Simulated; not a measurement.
# Pt2Sn2Hf2, a composed functional: a self-consistent calculation at fixed positions

Program: an electronic-structure code (development build), plane waves with its own PAW datasets. The cell is strained, with displaced atoms. It was generated, and needn't be a real material.

## Input

Lengths are in Å, energies in eV and positions fractional. Keys for the starting density, mixing and convergence are left out.

```yaml
crystal:
  lattice:
    - [-6.466251, 3.199995, 3.208451]
    - [3.228091, -0.013808, 3.212189]
    - [3.232643, 3.21739, -0.018361]
  atoms:
    - { symbol: Pt, position: [0.24973, 0.751764, 0.739291] }
    - { symbol: Pt, position: [0.753251, 0.269596, 0.229172] }
    - { symbol: Sn, position: [0.013123, 0.010042, 0.005261] }
    - { symbol: Sn, position: [0.488865, 0.489328, 0.500922] }
    - { symbol: Hf, position: [0.117213, 0.383839, 0.354217] }
    - { symbol: Hf, position: [0.624642, 0.882807, 0.860492] }
kpoints:
  mp_grid: { grid: [3, 5, 5], shift: [0.5, 0.5, 0.5] }
magnetization:
  spin_polarized: false
scf:
  occupations: { method: fermi_dirac, width: 0.0349 }
  lower_state_search: "off"
hamiltonian:
  pseudopotentials: { kind: paw }
  xc: { exchange: r2scan, correlation: pbe }
basis:
  ecutwfc: 500
```

## Result

- Free energy: -68609.2431 eV per cell, -11434.8739 eV per atom (its zero depends on the PAW datasets)
- Energy extrapolated to zero smearing: -68609.2368 eV per cell
- Valence electrons: 116
- k-points at the start of the run: 38
- Spin: not polarised

Electrons near each atom are the smooth valence density's integral over a sphere (radii in Å: Pt 1.40, Sn 1.40, Hf 1.40). The spheres may overlap, only waves up to 11 Å⁻¹ are summed, and the values aren't ionic charges.

| Atom | Electrons |
|---|---|
| Pt 1 | 17.00 |
| Pt 2 | 17.01 |
| Sn 3 | 12.46 |
| Sn 4 | 12.43 |
| Hf 5 | 24.15 |
| Hf 6 | 24.02 |

Long-wave Fourier components of the smooth valence density, as the integral over the cell of the density times exp(-iG·r), in electrons:

| h k l | d, Å | Re | Im |
|---|---|---|---|
| 1 0 0 | 7.421 | 1.14 | -1.11 |
| 0 0 1 | 3.892 | 1.43 | -0.71 |
| 1 -1 -1 | 3.889 | 0.50 | -0.19 |
| 0 1 0 | 3.887 | -1.60 | -1.11 |
| 1 0 -1 | 3.735 | -3.07 | 42.1 |
| 1 -1 0 | 3.728 | -9.55 | 37.4 |
| 2 0 0 | 3.710 | -4.74 | -38.7 |
| 0 1 1 | 3.706 | -8.89 | 37.8 |
| 2 -1 -1 | 3.232 | 4.09 | -0.83 |
| 1 0 1 | 3.216 | 4.32 | -3.33 |
| 1 1 0 | 3.216 | 3.85 | -0.88 |
| 2 0 -1 | 2.966 | -1.72 | -1.40 |
| 2 -1 0 | 2.961 | -0.58 | -0.27 |
| 1 1 1 | 2.938 | -1.83 | -1.60 |

This state isn't known to be the ground state.
